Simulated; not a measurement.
# PdS, r2SCAN +U with spin-orbit coupling: a self-consistent calculation at fixed positions

Program: an electronic-structure code (development build), plane waves with its own PAW datasets. The cell is a known structure type with other elements put in, at an estimated volume, with no exact symmetry. It was generated, and needn't be a real material.

## Input

Lengths are in Å, energies in eV and positions fractional. Keys for the starting density, mixing and convergence are left out.

```yaml
crystal:
  lattice:
    - [0.0, 2.59835032, 2.59835032]
    - [2.59835032, 0.0, 2.59835032]
    - [2.59835032, 2.59835032, 0.0]
  atoms:
    - { symbol: Pd, position: [0.009069534, 0.998938922, 0.992245504] }
    - { symbol: S, position: [0.516669323, 0.510178195, 0.473496018] }
kpoints:
  mp_grid: { grid: [6, 6, 6], shift: [0.0, 0.0, 0.0] }
magnetization:
  noncollinear: true
  spin_orbit: true
scf:
  occupations: { method: fermi_dirac, width: 0.0617 }
hamiltonian:
  pseudopotentials: { kind: paw_fr }
  xc: r2scan
  hubbard:
    projectors: all-electron-ortho-atomic
    sites: [{ species: Pd, l: d, u: 4.54, j: 0.52 }]
basis:
  ecutwfc: 500
```

## Result

- Free energy: -7882.9232 eV per cell, -3941.4616 eV per atom (its zero depends on the PAW datasets)
- Energy extrapolated to zero smearing: -7882.9149 eV per cell
- Valence electrons: 24
- k-points at the start of the run: 112
- Spin: spinor wavefunctions, with every site's spin moment under 0.01 μB

Electrons near each atom are the smooth valence density's integral over a sphere (radii in Å: Pd 1.40, S 1.32). The spheres may overlap, only waves up to 11 Å⁻¹ are summed, and the values aren't ionic charges.

| Atom | Electrons |
|---|---|
| Pd 1 | 17.21 |
| S 2 | 5.21 |

Eigenvalues of the Hubbard occupation matrices (spin and orbital together):

- Pd 1 4d: 0.81 0.81 0.81 0.81 0.99 0.99 0.99 0.99 0.99 0.99

Long-wave Fourier components of the smooth valence density, as the integral over the cell of the density times exp(-iG·r), in electrons:

| h k l | d, Å | Re | Im |
|---|---|---|---|
| 0 0 1 | 3.000 | 9.14 | 0.14 |
| 0 1 0 | 3.000 | 9.13 | 0.24 |
| 1 0 0 | 3.000 | 9.12 | -0.40 |
| 1 1 1 | 3.000 | 9.12 | -0.01 |
| 0 1 1 | 2.598 | 12.1 | 0.76 |
| 1 0 1 | 2.598 | 12.2 | 0.02 |
| 1 1 0 | 2.598 | 12.1 | -0.82 |
| 0 1 -1 | 1.837 | 6.96 | -0.38 |
| 1 0 -1 | 1.837 | 6.92 | -0.81 |
| 1 1 2 | 1.837 | 6.96 | 0.38 |
| 1 2 1 | 1.837 | 6.98 | 0.00 |
| 1 -1 0 | 1.837 | 6.96 | -0.43 |
| 2 1 1 | 1.837 | 6.97 | -0.43 |
| 0 1 2 | 1.567 | 4.63 | 0.47 |

This state isn't known to be the ground state.
